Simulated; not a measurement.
# Zn2Na2As2, PBE: a self-consistent calculation at fixed positions

Program: an electronic-structure code (development build), plane waves with its own PAW datasets. The cell is a known structure type with other elements put in, then strained and with its atoms displaced. It was generated, and needn't be a real material.

## Input

Lengths are in Å, energies in eV and positions fractional. Keys for the starting density, mixing and convergence are left out.

```yaml
crystal:
  lattice:
    - [4.3292, -0.024886, -0.01087]
    - [-0.024886, 4.33664, 0.019721]
    - [-0.018337, 0.033268, 7.289568]
  atoms:
    - { symbol: Zn, position: [0.721585, 0.259141, 0.495932] }
    - { symbol: Zn, position: [0.264639, 0.735275, 0.503439] }
    - { symbol: Na, position: [0.272911, 0.250502, 0.16183] }
    - { symbol: Na, position: [0.72867, 0.763313, 0.829426] }
    - { symbol: As, position: [0.253739, 0.256235, 0.721875] }
    - { symbol: As, position: [0.74994, 0.755591, 0.274427] }
kpoints:
  mp_grid: { grid: [4, 4, 3], shift: [0.0, 0.0, 0.0] }
magnetization:
  spin_polarized: false
scf:
  occupations: { method: fermi_dirac }
  lower_state_search: "off"
hamiltonian:
  pseudopotentials: { kind: paw }
  xc: pbe
basis:
  ecutwfc: 420
```

## Result

- Free energy: -19325.3027 eV per cell, -3220.8838 eV per atom (its zero depends on the PAW datasets)
- Energy extrapolated to zero smearing: -19325.2923 eV per cell
- Valence electrons: 72
- k-points at the start of the run: 26
- Spin: not polarised

Electrons near each atom are the smooth valence density's integral over a sphere (radii in Å: Zn 1.40, Na 1.40, As 1.40). The spheres may overlap, only waves up to 11 Å⁻¹ are summed, and the values aren't ionic charges.

| Atom | Electrons |
|---|---|
| Zn 1 | 11.10 |
| Zn 2 | 11.10 |
| Na 3 | 8.23 |
| Na 4 | 8.24 |
| As 5 | 14.01 |
| As 6 | 13.99 |

Long-wave Fourier components of the smooth valence density, as the integral over the cell of the density times exp(-iG·r), in electrons:

| h k l | d, Å | Re | Im |
|---|---|---|---|
| 0 0 1 | 7.289 | -18.5 | 0.13 |
| 0 1 0 | 4.336 | -0.93 | -0.05 |
| 1 0 0 | 4.329 | -5.06 | -0.10 |
| 0 1 1 | 3.742 | 11.5 | -0.37 |
| 1 0 -1 | 3.730 | -9.22 | 0.24 |
| 1 0 1 | 3.714 | 12.3 | -0.17 |
| 0 1 -1 | 3.712 | -8.08 | 0.23 |
| 0 0 2 | 3.645 | -10.1 | -0.81 |
| 1 -1 0 | 3.081 | 17.0 | 0.60 |
| 1 1 0 | 3.046 | -16.7 | 2.67 |
| 1 -1 -1 | 2.848 | 21.1 | 0.42 |
| 1 -1 1 | 2.828 | 17.2 | 0.62 |
| 1 1 1 | 2.814 | -18.6 | -1.01 |
| 1 1 -1 | 2.808 | -20.3 | -0.58 |

This state isn't known to be the ground state.
